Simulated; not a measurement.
# B8Mo2Th2, a composed functional: a self-consistent calculation at fixed positions

Program: an electronic-structure code (development build), plane waves with its own PAW datasets. The cell is strained, with displaced atoms. It was generated, and needn't be a real material.

## Input

Lengths are in Å, energies in eV and positions fractional. Keys for the starting density, mixing and convergence are left out.

```yaml
crystal:
  lattice:
    - [3.809795, 4.90152, 0.006327]
    - [3.795383, -4.890356, -0.011655]
    - [0.002686, -0.007021, -3.840548]
  atoms:
    - { symbol: B, position: [0.383154, 0.373418, 0.507543] }
    - { symbol: B, position: [0.625182, 0.621182, 0.495287] }
    - { symbol: Mo, position: [0.181079, 0.179138, 0.006408] }
    - { symbol: Mo, position: [0.839739, 0.838331, 0.995105] }
    - { symbol: B, position: [0.093308, 0.912888, 0.503565] }
    - { symbol: B, position: [0.905803, 0.095582, 0.50531] }
    - { symbol: B, position: [0.38794, 0.072862, 0.511218] }
    - { symbol: B, position: [0.610633, 0.919812, 0.505441] }
    - { symbol: B, position: [0.078463, 0.392094, 0.503101] }
    - { symbol: B, position: [0.921725, 0.619604, 0.487424] }
    - { symbol: Th, position: [0.298134, 0.697316, 0.997417] }
    - { symbol: Th, position: [0.697693, 0.304445, 0.004961] }
kpoints:
  mp_grid: { grid: [3, 3, 5], shift: [0.5, 0.0, 0.0] }
magnetization:
  spin_polarized: false
scf:
  occupations: { method: fermi_dirac }
  lower_state_search: "off"
hamiltonian:
  pseudopotentials: { kind: paw }
  xc: { exchange: { rpbe: 0.28, b88: 0.72 }, correlation: lda }
basis:
  ecutwfc: 420
```

## Result

- Free energy: -38083.2520 eV per cell, -3173.6043 eV per atom (its zero depends on the PAW datasets)
- Energy extrapolated to zero smearing: -38083.1755 eV per cell
- Valence electrons: 76
- k-points at the start of the run: 23
- Spin: not polarised

Electrons near each atom are the smooth valence density's integral over a sphere (radii in Å: B 1.15, Mo 1.40, Th 1.40). The spheres may overlap, only waves up to 11 Å⁻¹ are summed, and the values aren't ionic charges.

| Atom | Electrons |
|---|---|
| B 1 | 3.08 |
| B 2 | 3.07 |
| Mo 3 | 12.88 |
| Mo 4 | 12.87 |
| B 5 | 3.20 |
| B 6 | 3.15 |
| B 7 | 3.08 |
| B 8 | 3.04 |
| B 9 | 3.01 |
| B 10 | 3.07 |
| Th 11 | 8.70 |
| Th 12 | 8.70 |

Long-wave Fourier components of the smooth valence density, as its integral over the cell times exp(-iG·r), in electrons:

| h k l | d, Å | Re | Im |
|---|---|---|---|
| 1 0 0 | 6.015 | 6.99 | -0.73 |
| 0 1 0 | 5.998 | 6.85 | -0.53 |
| 1 -1 0 | 4.896 | 12.9 | -0.64 |
| 0 0 1 | 3.841 | 15.7 | 0.05 |
| 1 1 0 | 3.803 | -2.24 | 1.29 |
| 0 1 1 | 3.239 | 3.75 | -0.17 |
| 1 0 -1 | 3.239 | 4.65 | -0.48 |
| 1 0 1 | 3.235 | 4.38 | -0.78 |
| 0 1 -1 | 3.229 | 4.75 | -0.77 |
| 1 -1 -1 | 3.027 | 7.74 | -0.17 |
| 1 -1 1 | 3.016 | 7.30 | -0.17 |
| 2 0 0 | 3.007 | -11.2 | 0.94 |
| 2 -1 0 | 3.003 | 10.5 | -0.20 |
| 0 2 0 | 2.999 | -11.0 | 0.98 |

This state isn't known to be the ground state.
